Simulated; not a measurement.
# STh, Hartree-Fock: a self-consistent calculation at fixed positions

Program: an electronic-structure code (development build), plane waves with its own PAW datasets. The cell is a known structure type with other elements put in, at an estimated volume. It was generated, and needn't be a real material.

## Input

Lengths are in Å, energies in eV and positions fractional. Keys for the starting density, mixing and convergence are left out.

```yaml
crystal:
  lattice:
    - [0.0, 2.852839, 2.852839]
    - [2.852839, 0.0, 2.852839]
    - [2.852839, 2.852839, 0.0]
  atoms:
    - { symbol: S, position: [0.5, 0.5, 0.5] }
    - { symbol: Th, position: [0.0, 0.0, 0.0] }
kpoints:
  mp_grid: { grid: [3, 3, 3], shift: [0, 0, 0] }
magnetization:
  spin_polarized: false
scf:
  occupations: { method: fermi_dirac }
hamiltonian:
  pseudopotentials: { kind: paw }
  xc: hf
basis:
  ecutwfc: 420
```

## Result

The hybrid ran on the mesh above. Its free energy and density were then corrected to a 6×6×6 mesh, by adding the change that a PBE run showed between the two meshes.

- Free energy: -13967.8261 eV per cell, -6983.9131 eV per atom (its zero depends on the PAW datasets)
- Valence electrons: 18
- k-points at the start of the run: 4
- Spin: not polarised

Electrons near each atom are the smooth valence density's integral over a sphere (radii in Å: S 1.32, Th 1.40). The spheres may overlap, only waves up to 11 Å⁻¹ are summed, and the values aren't ionic charges.

| Atom | Electrons |
|---|---|
| S 1 | 5.71 |
| Th 2 | 8.40 |

Long-wave Fourier components of the smooth valence density, as its integral over the cell times exp(-iG·r), in electrons:

| h k l | d, Å | Re | Im |
|---|---|---|---|
| 0 0 1 | 3.294 | 1.31 | 0.00 |
| 0 1 0 | 3.294 | 1.31 | 0.00 |
| 1 0 0 | 3.294 | 1.31 | 0.00 |
| 1 1 1 | 3.294 | 1.31 | 0.00 |
| 0 1 1 | 2.853 | 5.64 | 0.00 |
| 1 0 1 | 2.853 | 5.64 | 0.00 |
| 1 1 0 | 2.853 | 5.64 | 0.00 |
| 0 1 -1 | 2.017 | 1.92 | 0.00 |
| 1 0 -1 | 2.017 | 1.92 | 0.00 |
| 1 1 2 | 2.017 | 1.92 | 0.00 |
| 1 2 1 | 2.017 | 1.92 | 0.00 |
| 1 -1 0 | 2.017 | 1.92 | 0.00 |
| 2 1 1 | 2.017 | 1.92 | 0.00 |
| 0 1 2 | 1.720 | 0.06 | 0.00 |

A later search on this cell and these settings reached a lower state, so the state above isn't the ground state.
